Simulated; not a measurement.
# Cu4Ru2Sn2S8, a composed functional: a self-consistent calculation at fixed positions

Program: an electronic-structure code (development build), plane waves with its own PAW datasets. The cell is a slab in vacuum. It was generated, and needn't be a real material.

## Input

Lengths are in Å, energies in eV and positions fractional. Keys for the starting density, mixing and convergence are left out.

```yaml
crystal:
  lattice:
    - [5.442358, 0.0, 0.0]
    - [-0.035847, -5.560746, 0.0]
    - [0.0, 0.0, 26.66528995]
  atoms:
    - { symbol: Cu, position: [0.559022, 0.036878, 0.38072378], spin: 1.0 }
    - { symbol: Cu, position: [0.05153, 0.598715, 0.56703685], spin: 1.0 }
    - { symbol: Cu, position: [0.991474, 0.573393, 0.37070123], spin: 1.0 }
    - { symbol: Cu, position: [0.540168, 0.11135, 0.58291383], spin: 1.0 }
    - { symbol: Ru, position: [0.567984, 0.612906, 0.46834862], spin: 2.0 }
    - { symbol: Ru, position: [0.121669, 0.096845, 0.68123354], spin: 2.0 }
    - { symbol: Sn, position: [0.019547, 0.094283, 0.46979191], spin: 0.0 }
    - { symbol: Sn, position: [0.54557, 0.672494, 0.67491353], spin: 0.0 }
    - { symbol: S, position: [0.785948, 0.822844, 0.31876646], spin: 0.0 }
    - { symbol: S, position: [0.276624, 0.388212, 0.52445308], spin: 0.0 }
    - { symbol: S, position: [0.281418, 0.845658, 0.41049233], spin: 0.0 }
    - { symbol: S, position: [0.828029, 0.355564, 0.62957022], spin: 0.0 }
    - { symbol: S, position: [0.287522, 0.324908, 0.32684699], spin: 0.0 }
    - { symbol: S, position: [0.797829, 0.903485, 0.53635766], spin: 0.0 }
    - { symbol: S, position: [0.846049, 0.335126, 0.42217911], spin: 0.0 }
    - { symbol: S, position: [0.33396, 0.878714, 0.62407483], spin: 0.0 }
kpoints:
  mp_grid: { grid: [4, 3, 1], shift: [0.0, 0.0, 0.0] }
magnetization:
  spin_polarized: true
scf:
  occupations: { method: fermi_dirac }
hamiltonian:
  pseudopotentials: { kind: paw }
  xc:
    exchange: { pbe: { weight: 1.0, kappa: 0.965, mu: 0.2642 } }
    correlation: pbesol
efield:
  axis: 3
  dipole_correction: true
basis:
  ecutwfc: 420
```

## Result

- Free energy: -57907.8715 eV per cell, -3619.2420 eV per atom (its zero depends on the PAW datasets)
- Energy extrapolated to zero smearing: -57907.6479 eV per cell
- Valence electrons: 184
- k-points at the start of the run: 7
- Spin: collinear
- Total spin moment of the cell: about 3.2 μB

Electrons near each atom are the smooth valence density's integral over a sphere (radii in Å: Cu 1.40, Ru 1.40, Sn 1.40, S 1.32). The spheres may overlap, only waves up to 11 Å⁻¹ are summed, and the values aren't ionic charges. The spin moments are the program's own, from other spheres that don't overlap.

| Atom | Electrons | Spin moment, μB |
|---|---|---|
| Cu 1 | 18.72 | -0.08 |
| Cu 2 | 18.73 | 0.04 |
| Cu 3 | 18.81 | -0.13 |
| Cu 4 | 18.88 | 0.06 |
| Ru 5 | 14.72 | 1.67 |
| Ru 6 | 14.78 | 1.57 |
| Sn 7 | 12.61 | 0.00 |
| Sn 8 | 12.39 | 0.01 |
| S 9 | 5.07 | -0.32 |
| S 10 | 5.50 | 0.03 |
| S 11 | 5.54 | 0.01 |
| S 12 | 5.30 | 0.07 |
| S 13 | 4.96 | -0.49 |
| S 14 | 5.45 | 0.05 |
| S 15 | 5.87 | 0.02 |
| S 16 | 5.94 | 0.03 |

Long-wave Fourier components of the smooth valence density, as its integral over the cell times exp(-iG·r), in electrons:

| h k l | d, Å | Re | Im |
|---|---|---|---|
| 0 0 1 | 26.665 | -138 | 5.64 |
| 0 0 2 | 13.333 | 40.0 | -1.31 |
| 0 0 3 | 8.888 | 33.3 | -6.94 |
| 0 0 4 | 6.666 | -43.9 | 3.90 |
| 0 1 0 | 5.561 | 6.40 | 6.55 |
| 0 1 1 | 5.444 | 0.94 | 1.89 |
| 0 1 -1 | 5.444 | -5.73 | -10.9 |
| 1 0 0 | 5.442 | 0.69 | 3.34 |
| 0 0 5 | 5.333 | 17.0 | 13.3 |
| 1 0 1 | 5.332 | 9.78 | -9.11 |
| 1 0 -1 | 5.332 | -11.0 | -0.18 |
| 0 1 2 | 5.132 | -9.98 | -4.54 |
| 0 1 -2 | 5.132 | -0.65 | 5.33 |
| 1 0 2 | 5.039 | -10.5 | 11.0 |

This state isn't known to be the ground state.
